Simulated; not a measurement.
# KCrF6Na2, PBE +U: a self-consistent calculation at fixed positions

Program: an electronic-structure code (development build), plane waves with its own PAW datasets. The cell is a slab in vacuum. It was generated, and needn't be a real material.

## Input

Lengths are in Å, energies in eV and positions fractional. Keys for the starting density, mixing and convergence are left out.

```yaml
crystal:
  lattice:
    - [5.814493, 0.0, 0.0]
    - [3.283462, 4.999444, 0.0]
    - [0.0, 0.0, 20.66170482]
  atoms:
    - { symbol: K, position: [0.550202, 0.522852, 0.41138909] }
    - { symbol: Cr, position: [0.192088, 0.220753, 0.53170214] }
    - { symbol: F, position: [0.494508, 0.111287, 0.57846108] }
    - { symbol: F, position: [0.355393, 0.369909, 0.4729675] }
    - { symbol: F, position: [0.930024, 0.357927, 0.46883251] }
    - { symbol: F, position: [0.053459, 0.096043, 0.57730267] }
    - { symbol: F, position: [0.05468, 0.53765, 0.57992195] }
    - { symbol: F, position: [0.334771, 0.955665, 0.47698082] }
    - { symbol: Na, position: [0.536007, 0.562177, 0.58861091] }
    - { symbol: Na, position: [0.886508, 0.87108, 0.47480023] }
kpoints:
  mp_grid: { grid: [4, 4, 1], shift: [0.5, 0.0, 0.0] }
magnetization:
  spin_polarized: true
scf:
  occupations: { method: fermi_dirac }
hamiltonian:
  pseudopotentials: { kind: paw }
  xc: pbe
  hubbard:
    projectors: all-electron-ortho-atomic
    sites: [{ species: Cr, l: d, u_eff: 4.48 }]
efield:
  axis: 3
  dipole_correction: true
basis:
  ecutwfc: 420
```

## Result

- Free energy: -12742.1839 eV per cell, -1274.2184 eV per atom (its zero depends on the PAW datasets)
- Energy extrapolated to zero smearing: -12742.1594 eV per cell
- Valence electrons: 83
- k-points at the start of the run: 8
- Spin: collinear
- Total spin moment of the cell: about 2.9 μB

Electrons near each atom are the smooth valence density's integral over a sphere (radii in Å: K 1.40, Cr 1.40, F 0.96, Na 1.40). The spheres may overlap, only waves up to 11 Å⁻¹ are summed, and the values aren't ionic charges. The spin moments are the program's own, from other spheres that don't overlap.

| Atom | Electrons | Spin moment, μB |
|---|---|---|
| K 1 | 8.02 | 0.00 |
| Cr 2 | 15.92 | 2.06 |
| F 3 | 6.75 | 0.01 |
| F 4 | 6.73 | 0.00 |
| F 5 | 6.79 | 0.01 |
| F 6 | 6.83 | 0.03 |
| F 7 | 6.72 | 0.01 |
| F 8 | 6.80 | 0.01 |
| Na 9 | 8.04 | 0.00 |
| Na 10 | 8.08 | 0.00 |

Eigenvalues of the Hubbard occupation matrices (spin up; spin down):

- Cr 2 3d: 0.26 0.26 0.93 0.97 0.98; 0.10 0.11 0.12 0.21 0.22

Long-wave Fourier components of the smooth valence density, as its integral over the cell times exp(-iG·r), in electrons:

| h k l | d, Å | Re | Im |
|---|---|---|---|
| 0 0 1 | 20.662 | -76.5 | 7.91 |
| 0 0 2 | 10.331 | 59.1 | -13.3 |
| 0 0 3 | 6.887 | -35.8 | 14.1 |
| 1 1 0 | 5.188 | -8.21 | -9.76 |
| 0 0 4 | 5.165 | 13.0 | -9.97 |
| 1 1 1 | 5.031 | 9.64 | 4.12 |
| 1 1 -1 | 5.031 | 8.18 | 13.4 |
| 0 1 0 | 4.999 | -4.87 | -16.5 |
| 1 0 0 | 4.860 | 0.27 | -14.5 |
| 0 1 1 | 4.859 | 6.68 | 17.9 |
| 0 1 -1 | 4.859 | -0.29 | 13.8 |
| 1 0 1 | 4.731 | 2.57 | 16.4 |
| 1 0 -1 | 4.731 | -5.54 | 11.9 |
| 1 1 2 | 4.636 | -12.2 | 2.00 |

This state isn't known to be the ground state.
